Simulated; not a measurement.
# Mg4Pt2Si2Sb, a composed functional: a self-consistent calculation at fixed positions

Program: an electronic-structure code (development build), plane waves with its own PAW datasets. The cell is a crystal's, with a point defect. It was generated, and needn't be a real material.

## Input

Lengths are in Å, energies in eV and positions fractional. Keys for the starting density, mixing and convergence are left out.

```yaml
crystal:
  lattice:
    - [2.303221, 4.01539, 0.014714]
    - [-2.336108, 4.034377, 0.007659]
    - [0.014168, 0.025937, 9.298338]
  atoms:
    - { symbol: Mg, position: [0.338098, 0.33564, 0.572564] }
    - { symbol: Mg, position: [0.654737, 0.677929, 0.077437] }
    - { symbol: Mg, position: [0.32719, 0.337589, 0.917029] }
    - { symbol: Mg, position: [0.66238, 0.661375, 0.420826] }
    - { symbol: Pt, position: [0.334173, 0.328431, 0.246244] }
    - { symbol: Pt, position: [0.671762, 0.669203, 0.747982] }
    - { symbol: Si, position: [0.018055, 0.99542, 0.250138] }
    - { symbol: Si, position: [0.011862, 0.006095, 0.748197] }
    - { symbol: Sb, position: [0.000812, 0.047483, 0.501884] }
kpoints:
  mp_grid: { grid: [5, 5, 2], shift: [0.0, 0.5, 0.5] }
magnetization:
  spin_polarized: false
scf:
  occupations: { method: methfessel_paxton, width: 0.2694 }
  lower_state_search: "off"
hamiltonian:
  pseudopotentials: { kind: paw }
  xc: { exchange: rpw86, correlation: lda }
basis:
  ecutwfc: 420
```

## Result

- Free energy: -41084.8693 eV per cell, -4564.9855 eV per atom (its zero depends on the PAW datasets)
- Energy extrapolated to zero smearing: -41084.8709 eV per cell
- Valence electrons: 99
- k-points at the start of the run: 25
- Spin: not polarised

Electrons near each atom are the smooth valence density's integral over a sphere (radii in Å: Mg 1.40, Pt 1.40, Si 1.40, Sb 1.40). The spheres may overlap, only waves up to 11 Å⁻¹ are summed, and the values aren't ionic charges.

| Atom | Electrons |
|---|---|
| Mg 1 | 9.11 |
| Mg 2 | 8.84 |
| Mg 3 | 8.84 |
| Mg 4 | 9.10 |
| Pt 5 | 16.95 |
| Pt 6 | 16.95 |
| Si 7 | 3.44 |
| Si 8 | 3.49 |
| Sb 9 | 13.79 |

Long-wave Fourier components of the smooth valence density, as its integral over the cell times exp(-iG·r), in electrons:

| h k l | d, Å | Re | Im |
|---|---|---|---|
| 0 0 1 | 9.298 | -14.1 | 0.11 |
| 0 0 2 | 4.649 | -3.53 | -0.67 |
| 0 1 0 | 4.034 | -14.5 | -3.07 |
| 1 1 0 | 4.025 | -15.2 | -3.65 |
| 1 0 0 | 4.005 | -14.9 | -0.63 |
| 1 1 1 | 3.701 | -1.49 | 3.08 |
| 0 1 1 | 3.701 | -19.3 | 3.07 |
| 0 1 -1 | 3.700 | 0.49 | 3.60 |
| 1 1 -1 | 3.686 | -19.8 | 3.53 |
| 1 0 1 | 3.686 | -20.4 | 0.41 |
| 1 0 -1 | 3.671 | -0.20 | -1.46 |
| 0 0 3 | 3.099 | -10.9 | 0.22 |
| 1 1 2 | 3.051 | 10.6 | -2.72 |
| 0 1 2 | 3.047 | 9.28 | -3.35 |

This state isn't known to be the ground state.
